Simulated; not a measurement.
# Cr4S7Cd2, r2SCAN: a self-consistent calculation at fixed positions

Program: an electronic-structure code (development build), plane waves with its own PAW datasets. The cell is a crystal's, with a point defect. It was generated, and needn't be a real material.

## Input

Lengths are in Å, energies in eV and positions fractional. Keys for the starting density, mixing and convergence are left out.

```yaml
crystal:
  lattice:
    - [0.077693, 4.988803, 5.219398]
    - [5.074782, 0.072983, 5.224108]
    - [5.104617, 5.023347, 0.043149]
  atoms:
    - { symbol: Cr, position: [0.638633, 0.623558, 0.611194] }
    - { symbol: Cr, position: [0.113081, 0.595528, 0.675485] }
    - { symbol: Cr, position: [0.637673, 0.631608, 0.090764] }
    - { symbol: Cr, position: [0.618475, 0.110649, 0.623719] }
    - { symbol: S, position: [0.347201, 0.386454, 0.402732] }
    - { symbol: S, position: [0.388943, 0.88436, 0.861176] }
    - { symbol: S, position: [0.341323, 0.338277, 0.855048] }
    - { symbol: S, position: [0.846736, 0.42832, 0.883106] }
    - { symbol: S, position: [0.853003, 0.38131, 0.375578] }
    - { symbol: S, position: [0.84634, 0.936602, 0.845268] }
    - { symbol: S, position: [0.853628, 0.836769, 0.432821] }
    - { symbol: Cd, position: [0.011721, 0.015514, 0.99039] }
    - { symbol: Cd, position: [0.188711, 0.26657, 0.274267] }
kpoints:
  mp_grid: { grid: [3, 3, 3], shift: [0.0, 0.0, 0.0] }
magnetization:
  spin_polarized: false
scf:
  occupations: { method: methfessel_paxton, width: 0.0369 }
  lower_state_search: "off"
hamiltonian:
  pseudopotentials: { kind: paw }
  xc: r2scan
basis:
  ecutwfc: 500
```

## Result

- Free energy: -36405.4049 eV per cell, -2800.4158 eV per atom (its zero depends on the PAW datasets)
- Energy extrapolated to zero smearing: -36405.4051 eV per cell
- Valence electrons: 138
- k-points at the start of the run: 14
- Spin: not polarised

Electrons near each atom are the smooth valence density's integral over a sphere (radii in Å: Cr 1.40, S 1.32, Cd 1.40). The spheres may overlap, only waves up to 11 Å⁻¹ are summed, and the values aren't ionic charges.

| Atom | Electrons |
|---|---|
| Cr 1 | 13.17 |
| Cr 2 | 13.58 |
| Cr 3 | 13.36 |
| Cr 4 | 13.51 |
| S 5 | 5.38 |
| S 6 | 5.60 |
| S 7 | 5.59 |
| S 8 | 5.71 |
| S 9 | 5.96 |
| S 10 | 5.45 |
| S 11 | 5.48 |
| Cd 12 | 19.12 |
| Cd 13 | 19.28 |

Long-wave Fourier components of the smooth valence density, as its integral over the cell times exp(-iG·r), in electrons:

| h k l | d, Å | Re | Im |
|---|---|---|---|
| 1 1 1 | 5.931 | 0.16 | -10.4 |
| 0 0 1 | 5.865 | 2.13 | 11.2 |
| 0 1 0 | 5.815 | -5.67 | -5.97 |
| 1 0 0 | 5.809 | 10.9 | 6.03 |
| 1 1 0 | 5.200 | -10.7 | -4.13 |
| 0 1 1 | 5.050 | -1.72 | 8.63 |
| 1 0 1 | 4.969 | 1.23 | -9.00 |
| 1 2 1 | 3.639 | 32.9 | 3.47 |
| 1 0 -1 | 3.606 | 25.3 | 3.36 |
| 2 1 1 | 3.606 | 23.1 | 8.88 |
| 1 1 2 | 3.580 | 27.0 | -8.79 |
| 0 1 -1 | 3.579 | 32.1 | 0.96 |
| 1 -1 0 | 3.504 | 30.7 | 7.56 |
| 2 2 1 | 3.135 | 32.8 | -26.8 |

This state isn't known to be the ground state.
